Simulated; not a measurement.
# YSe, a composed functional: a self-consistent calculation at fixed positions

Program: an electronic-structure code (development build), plane waves with its own PAW datasets. The cell is a known structure type with other elements put in, at an estimated volume. It was generated, and needn't be a real material.

## Input

Lengths are in Å, energies in eV and positions fractional. Keys for the starting density, mixing and convergence are left out.

```yaml
crystal:
  lattice:
    - [0.0, 2.969387, 2.969387]
    - [2.969387, 0.0, 2.969387]
    - [2.969387, 2.969387, 0.0]
  atoms:
    - { symbol: "Y", position: [0.0, 0.0, 0.0] }
    - { symbol: Se, position: [0.5, 0.5, 0.5] }
kpoints:
  mp_grid: { grid: [5, 5, 5], shift: [0.0, 0.0, 0.0] }
magnetization:
  spin_polarized: false
scf:
  occupations: { method: cold, width: 0.052 }
  lower_state_search: "off"
hamiltonian:
  pseudopotentials: { kind: paw }
  xc: { exchange: pbe, correlation: pbe }
basis:
  ecutwfc: 420
```

## Result

- Free energy: -9321.2352 eV per cell, -4660.6176 eV per atom (its zero depends on the PAW datasets)
- Energy extrapolated to zero smearing: -9321.2348 eV per cell
- Valence electrons: 27
- k-points at the start of the run: 10
- Spin: not polarised

Electrons near each atom are the smooth valence density's integral over a sphere (radii in Å: Y 1.40, Se 1.40). The spheres may overlap, only waves up to 11 Å⁻¹ are summed, and the values aren't ionic charges.

| Atom | Electrons |
|---|---|
| Y 1 | 8.81 |
| Se 2 | 15.19 |

Long-wave Fourier components of the smooth valence density, as its integral over the cell times exp(-iG·r), in electrons:

| h k l | d, Å | Re | Im |
|---|---|---|---|
| 0 1 0 | 3.429 | -5.82 | 0.00 |
| 1 0 0 | 3.429 | -5.82 | 0.00 |
| 0 0 1 | 3.429 | -5.82 | 0.00 |
| 1 1 1 | 3.429 | -5.82 | 0.00 |
| 0 1 1 | 2.969 | 16.0 | 0.00 |
| 1 0 1 | 2.969 | 16.0 | 0.00 |
| 1 1 0 | 2.969 | 16.0 | 0.00 |
| 1 -1 0 | 2.100 | 11.3 | 0.00 |
| 0 1 -1 | 2.100 | 11.3 | 0.00 |
| 1 0 -1 | 2.100 | 11.3 | 0.00 |
| 1 2 1 | 2.100 | 11.3 | 0.00 |
| 2 1 1 | 2.100 | 11.3 | 0.00 |
| 1 1 2 | 2.100 | 11.3 | 0.00 |
| 0 2 1 | 1.791 | -4.65 | 0.00 |

This state isn't known to be the ground state.
